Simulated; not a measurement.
# Ce2BiF2, r2SCAN with spin-orbit coupling: a self-consistent calculation at fixed positions

Program: an electronic-structure code (development build), plane waves with its own PAW datasets. The cell is a known structure type with other elements put in, then strained and with its atoms displaced. It was generated, and needn't be a real material.

## Input

Lengths are in Å, energies in eV and positions fractional. Keys for the starting density, mixing and convergence are left out.

```yaml
crystal:
  lattice:
    - [-0.002551, 4.016232, -0.001113]
    - [4.027268, -0.002551, -0.00194]
    - [2.015661, 2.008735, -6.874089]
  atoms:
    - { symbol: Ce, position: [0.343076, 0.353841, 0.325734] }
    - { symbol: Ce, position: [0.662087, 0.654924, 0.6871] }
    - { symbol: Bi, position: [0.000779, 0.002792, 0.995592] }
    - { symbol: F, position: [0.247109, 0.759656, 0.510279] }
    - { symbol: F, position: [0.759937, 0.241016, 0.495444] }
kpoints:
  mp_grid: { grid: [5, 5, 3], shift: [0.0, 0.5, 0.0] }
magnetization:
  noncollinear: true
  spin_orbit: true
scf:
  occupations: { method: fermi_dirac, width: 0.0754 }
hamiltonian:
  pseudopotentials: { kind: paw_fr }
  xc: r2scan
basis:
  ecutwfc: 500
```

## Result

- Free energy: -27152.5815 eV per cell, -5430.5163 eV per atom (its zero depends on the PAW datasets)
- Energy extrapolated to zero smearing: -27152.4319 eV per cell
- Valence electrons: 53
- k-points at the start of the run: 38
- Spin: spinor wavefunctions, with every site's spin moment under 0.01 μB

Electrons near each atom are the smooth valence density's integral over a sphere (radii in Å: Ce 1.40, Bi 1.40, F 0.96). The spheres may overlap, only waves up to 11 Å⁻¹ are summed, and the values aren't ionic charges.

| Atom | Electrons |
|---|---|
| Ce 1 | 9.38 |
| Ce 2 | 9.38 |
| Bi 3 | 12.99 |
| F 4 | 6.82 |
| F 5 | 6.82 |

Long-wave Fourier components of the smooth valence density, as its integral over the cell times exp(-iG·r), in electrons:

| h k l | d, Å | Re | Im |
|---|---|---|---|
| 0 0 1 | 6.873 | -8.17 | 0.94 |
| 0 1 1 | 3.866 | 2.57 | 0.56 |
| 0 1 0 | 3.864 | 3.21 | 0.04 |
| 1 0 1 | 3.856 | 3.25 | 0.62 |
| 1 0 0 | 3.854 | 3.62 | 0.06 |
| 0 0 2 | 3.436 | 13.3 | 0.69 |
| 0 1 2 | 3.026 | 18.9 | -0.77 |
| 0 1 -1 | 3.023 | 17.0 | -0.25 |
| 1 0 2 | 3.021 | 16.6 | -0.46 |
| 1 0 -1 | 3.019 | 16.2 | -0.03 |
| 1 -1 0 | 2.846 | 5.41 | 0.40 |
| 1 1 1 | 2.842 | 5.33 | -0.23 |
| 1 -1 -1 | 2.629 | 13.2 | -0.29 |
| 1 -1 1 | 2.629 | 14.0 | -0.04 |

A later search on this cell and these settings reached a state 172 meV per atom lower, so the state above isn't the ground state. An open f shell has many self-consistent states, and a run often ends in a higher one.
